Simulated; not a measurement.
# Ru3LuSi2, PBE: a self-consistent calculation at fixed positions

Program: an electronic-structure code (development build), plane waves with its own PAW datasets. The cell is a known structure type with other elements put in, then strained and with its atoms displaced. It was generated, and needn't be a real material.

## Input

Lengths are in Å, energies in eV and positions fractional. Keys for the starting density, mixing and convergence are left out.

```yaml
crystal:
  lattice:
    - [3.001283, 5.24985, 0.174876]
    - [-2.726215, 5.09104, 0.162715]
    - [0.006743, 0.10808, 3.153907]
  atoms:
    - { symbol: Ru, position: [0.497944, 0.495728, 0.504473] }
    - { symbol: Ru, position: [0.494083, 0.999076, 0.502392] }
    - { symbol: Ru, position: [0.98219, 0.503395, 0.496894] }
    - { symbol: Lu, position: [0.997561, 0.003842, 0.006348] }
    - { symbol: Si, position: [0.323347, 0.345733, 0.981897] }
    - { symbol: Si, position: [0.672015, 0.661824, 0.992429] }
kpoints:
  mp_grid: { grid: [4, 4, 6], shift: [0.0, 0.0, 0.0] }
magnetization:
  spin_polarized: true
  magnetic_field: -83.88
scf:
  occupations: { method: tetrahedron }
hamiltonian:
  pseudopotentials: { kind: paw }
  xc: pbe
basis:
  ecutwfc: 420
```

## Result

- Free energy: -33642.6635 eV per cell, -5607.1106 eV per atom (its zero depends on the PAW datasets)
- Valence electrons: 81
- k-points at the start of the run: 52
- Spin: collinear, with every site's spin moment under 0.01 μB

Electrons near each atom are the smooth valence density's integral over a sphere (radii in Å: Ru 1.40, Lu 1.40, Si 1.40). The spheres may overlap, only waves up to 11 Å⁻¹ are summed, and the values aren't ionic charges.

| Atom | Electrons |
|---|---|
| Ru 1 | 15.56 |
| Ru 2 | 15.63 |
| Ru 3 | 15.64 |
| Lu 4 | 22.75 |
| Si 5 | 4.50 |
| Si 6 | 4.70 |

Long-wave Fourier components of the smooth valence density, as its integral over the cell times exp(-iG·r), in electrons:

| h k l | d, Å | Re | Im |
|---|---|---|---|
| 1 1 0 | 5.156 | 5.56 | -1.43 |
| 1 0 0 | 5.122 | 5.62 | 1.13 |
| 0 1 0 | 4.892 | 5.35 | -0.44 |
| 0 0 1 | 3.149 | -10.3 | -0.21 |
| 2 1 0 | 3.019 | 9.70 | -1.64 |
| 1 2 0 | 2.878 | 9.18 | -1.08 |
| 1 -1 0 | 2.861 | 9.20 | -0.94 |
| 1 1 1 | 2.771 | 24.3 | 0.26 |
| 1 0 1 | 2.725 | 24.3 | -1.58 |
| 0 1 1 | 2.685 | 23.8 | -1.03 |
| 1 0 -1 | 2.642 | 23.6 | 0.96 |
| 0 1 -1 | 2.612 | 23.3 | 0.30 |
| 1 1 -1 | 2.611 | 23.4 | 1.07 |
| 2 2 0 | 2.578 | 39.4 | 2.63 |

This state isn't known to be the ground state.
